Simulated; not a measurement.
# S6P2Tl2, PBE: a self-consistent calculation at fixed positions

Program: an electronic-structure code (development build), plane waves with its own PAW datasets. The cell matches entry 7222697 of the Crystallography Open Database, at 1.008 times its volume per atom.

## Input

Lengths are in Å, energies in eV and positions fractional. Keys for the starting density, mixing and convergence are left out.

```yaml
crystal:
  lattice:
    - [0.0, 6.909201, 0.0]
    - [3.975898, -3.454601, 4.520755]
    - [3.975898, 3.454601, -4.520755]
  atoms:
    - { symbol: S, position: [0.5, 0.3051, 0.3051] }
    - { symbol: S, position: [0.5, 0.6949, 0.6949] }
    - { symbol: P, position: [0.3372, 0.3372, 0.6628] }
    - { symbol: P, position: [0.6628, 0.6628, 0.3372] }
    - { symbol: Tl, position: [0.0, 0.7351, 0.7351] }
    - { symbol: Tl, position: [0.0, 0.2649, 0.2649] }
    - { symbol: S, position: [0.4647, 0.222, 0.778] }
    - { symbol: S, position: [0.9793, 0.222, 0.778] }
    - { symbol: S, position: [0.5353, 0.778, 0.222] }
    - { symbol: S, position: [0.0207, 0.778, 0.222] }
kpoints:
  mp_grid: { grid: [4, 3, 3], shift: [0.0, 0.5, 0.5] }
magnetization:
  spin_polarized: false
scf:
  occupations: { method: cold, width: 0.1852 }
  lower_state_search: "off"
hamiltonian:
  pseudopotentials: { kind: paw }
  xc: pbe
basis:
  ecutwfc: 420
```

## Result

- Free energy: -29815.2608 eV per cell, -2981.5261 eV per atom (its zero depends on the PAW datasets)
- Energy extrapolated to zero smearing: -29815.2608 eV per cell
- Valence electrons: 72
- k-points at the start of the run: 14
- Spin: not polarised

Electrons near each atom are the smooth valence density's integral over a sphere (radii in Å: S 1.32, P 1.39, Tl 1.40). The spheres may overlap, only waves up to 11 Å⁻¹ are summed, and the values aren't ionic charges.

| Atom | Electrons |
|---|---|
| S 1 | 5.48 |
| S 2 | 5.48 |
| P 3 | 5.62 |
| P 4 | 5.62 |
| Tl 5 | 11.11 |
| Tl 6 | 11.11 |
| S 7 | 5.44 |
| S 8 | 5.45 |
| S 9 | 5.44 |
| S 10 | 5.45 |

Long-wave Fourier components of the smooth valence density, as its integral over the cell times exp(-iG·r), in electrons:

| h k l | d, Å | Re | Im |
|---|---|---|---|
| 0 1 0 | 5.971 | -5.77 | 0.00 |
| 0 0 1 | 5.971 | -5.77 | 0.00 |
| 1 0 0 | 5.490 | 8.12 | 0.00 |
| 1 -1 1 | 5.490 | 8.12 | 0.00 |
| 1 -1 0 | 5.215 | 8.90 | 0.00 |
| 1 0 1 | 5.215 | 8.90 | 0.00 |
| 0 1 -1 | 4.521 | 8.67 | 0.00 |
| 0 1 1 | 3.976 | -2.63 | 0.00 |
| 2 -1 1 | 3.455 | 13.0 | 0.00 |
| 1 -2 1 | 3.416 | -1.84 | 0.00 |
| 1 1 0 | 3.416 | -1.84 | 0.00 |
| 1 -1 2 | 3.416 | -1.84 | 0.00 |
| 1 0 -1 | 3.416 | -1.84 | 0.00 |
| 1 1 1 | 3.220 | -11.9 | 0.00 |

This state isn't known to be the ground state.
